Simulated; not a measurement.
# O8As4Rb4, PBE: a self-consistent calculation at fixed positions

Program: an electronic-structure code (development build), plane waves with its own PAW datasets. The cell is a slab in vacuum. It was generated, and needn't be a real material.

## Input

Lengths are in Å, energies in eV and positions fractional. Keys for the starting density, mixing and convergence are left out.

```yaml
crystal:
  lattice:
    - [7.521846, 0.0, 0.0]
    - [-0.120512, 5.488029, 0.0]
    - [0.0, 0.0, 22.28625108]
  atoms:
    - { symbol: O, position: [0.046046, 0.214261, 0.42232054] }
    - { symbol: O, position: [0.944166, 0.742386, 0.57852773] }
    - { symbol: O, position: [0.461067, 0.729487, 0.43323915] }
    - { symbol: O, position: [0.510498, 0.255859, 0.57845082] }
    - { symbol: As, position: [0.868284, 0.253787, 0.38954567] }
    - { symbol: As, position: [0.096791, 0.731871, 0.61859893] }
    - { symbol: As, position: [0.633609, 0.723505, 0.38140107] }
    - { symbol: As, position: [0.332874, 0.260085, 0.6111602] }
    - { symbol: Rb, position: [0.362738, 0.234553, 0.45689932] }
    - { symbol: Rb, position: [0.575098, 0.743853, 0.54522897] }
    - { symbol: Rb, position: [0.09112, 0.75047, 0.45765317] }
    - { symbol: Rb, position: [0.876245, 0.258252, 0.54309611] }
    - { symbol: O, position: [0.762285, 0.004837, 0.43307849] }
    - { symbol: O, position: [0.243128, 0.49437, 0.57801831] }
    - { symbol: O, position: [0.231161, 0.000499, 0.58137331] }
    - { symbol: O, position: [0.744371, 0.488256, 0.42575855] }
kpoints:
  mp_grid: { grid: [3, 4, 1], shift: [0.0, 0.5, 0.0] }
magnetization:
  spin_polarized: false
scf:
  occupations: { method: fermi_dirac, width: 0.057 }
  lower_state_search: "off"
hamiltonian:
  pseudopotentials: { kind: paw }
  xc: pbe
efield:
  axis: 3
  dipole_correction: true
basis:
  ecutwfc: 420
```

## Result

- Free energy: -37032.2464 eV per cell, -2314.5154 eV per atom (its zero depends on the PAW datasets)
- Energy extrapolated to zero smearing: -37032.2464 eV per cell
- Valence electrons: 144
- k-points at the start of the run: 6
- Spin: not polarised

Electrons near each atom are the smooth valence density's integral over a sphere (radii in Å: O 0.95, As 1.40, Rb 1.40). The spheres may overlap, only waves up to 11 Å⁻¹ are summed, and the values aren't ionic charges.

| Atom | Electrons |
|---|---|
| O 1 | 5.97 |
| O 2 | 6.13 |
| O 3 | 5.70 |
| O 4 | 6.01 |
| As 5 | 16.07 |
| As 6 | 16.00 |
| As 7 | 14.69 |
| As 8 | 17.00 |
| Rb 9 | 7.51 |
| Rb 10 | 7.50 |
| Rb 11 | 7.50 |
| Rb 12 | 7.49 |
| O 13 | 5.66 |
| O 14 | 5.90 |
| O 15 | 5.80 |
| O 16 | 5.78 |

Long-wave Fourier components of the smooth valence density, as its integral over the cell times exp(-iG·r), in electrons:

| h k l | d, Å | Re | Im |
|---|---|---|---|
| 0 0 1 | 22.286 | -121 | 1.31 |
| 0 0 2 | 11.143 | 63.6 | -1.70 |
| 1 0 0 | 7.520 | 5.30 | -1.32 |
| 0 0 3 | 7.429 | 2.58 | 0.74 |
| 1 0 1 | 7.125 | 25.5 | 3.52 |
| 1 0 -1 | 7.125 | -33.3 | -1.35 |
| 1 0 2 | 6.233 | -42.8 | -3.09 |
| 1 0 -2 | 6.233 | 43.9 | 2.19 |
| 0 0 4 | 5.572 | -50.9 | 1.30 |
| 0 1 0 | 5.488 | -4.50 | -1.15 |
| 0 1 1 | 5.329 | 2.65 | 1.11 |
| 0 1 -1 | 5.329 | 3.80 | 2.02 |
| 1 0 3 | 5.285 | 38.3 | -0.25 |
| 1 0 -3 | 5.285 | -32.3 | -0.50 |

This state isn't known to be the ground state.
